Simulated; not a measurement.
# ScInAg2, a composed functional: a self-consistent calculation at fixed positions

Program: an electronic-structure code (development build), plane waves with its own PAW datasets. The cell is strained, with displaced atoms. It was generated, and needn't be a real material.

## Input

Lengths are in Å, energies in eV and positions fractional. Keys for the starting density, mixing and convergence are left out.

```yaml
crystal:
  lattice:
    - [0.053808, 3.358845, 3.275975]
    - [3.383253, -0.061815, 3.391598]
    - [3.373208, 3.464423, -0.051771]
  atoms:
    - { symbol: Sc, position: [0.468267, 0.536682, 0.487612] }
    - { symbol: In, position: [0.960704, 0.033456, 0.015577] }
    - { symbol: Ag, position: [0.224772, 0.2295, 0.264336] }
    - { symbol: Ag, position: [0.751565, 0.723869, 0.749154] }
kpoints:
  mp_grid: { grid: [5, 5, 5], shift: [0.0, 0.5, 0.0] }
magnetization:
  spin_polarized: false
scf:
  occupations: { method: fermi_dirac, width: 0.0915 }
  lower_state_search: "off"
hamiltonian:
  pseudopotentials: { kind: paw }
  xc: { exchange: { slater: 0.81, b88: 0.19 }, correlation: pbe }
basis:
  ecutwfc: 420
```

## Result

- Free energy: -22412.4566 eV per cell, -5603.1141 eV per atom (its zero depends on the PAW datasets)
- Energy extrapolated to zero smearing: -22412.4360 eV per cell
- Valence electrons: 62
- k-points at the start of the run: 63
- Spin: not polarised

Electrons near each atom are the smooth valence density's integral over a sphere (radii in Å: Sc 1.40, In 1.40, Ag 1.40). The spheres may overlap, only waves up to 11 Å⁻¹ are summed, and the values aren't ionic charges.

| Atom | Electrons |
|---|---|
| Sc 1 | 9.50 |
| In 2 | 11.54 |
| Ag 3 | 18.15 |
| Ag 4 | 18.14 |

Long-wave Fourier components of the smooth valence density, as the integral over the cell of the density times exp(-iG·r), in electrons:

| h k l | d, Å | Re | Im |
|---|---|---|---|
| 0 1 0 | 3.978 | 1.09 | -0.24 |
| 0 0 1 | 3.961 | 0.17 | -1.45 |
| 1 1 1 | 3.884 | 1.03 | -1.01 |
| 1 0 0 | 3.801 | 3.89 | 0.91 |
| 1 0 1 | 3.439 | -12.5 | 2.31 |
| 1 1 0 | 3.356 | -11.3 | -5.87 |
| 0 1 1 | 3.351 | -12.3 | -6.39 |
| 0 1 -1 | 2.464 | 31.8 | 1.72 |
| 1 1 2 | 2.416 | 31.5 | 2.50 |
| 1 2 1 | 2.395 | 30.1 | 4.07 |
| 1 -1 0 | 2.384 | 30.1 | 3.20 |
| 1 0 -1 | 2.348 | 30.2 | 4.88 |
| 2 1 1 | 2.345 | 29.8 | 7.27 |
| 1 0 2 | 2.097 | 1.13 | -1.27 |

This state isn't known to be the ground state.
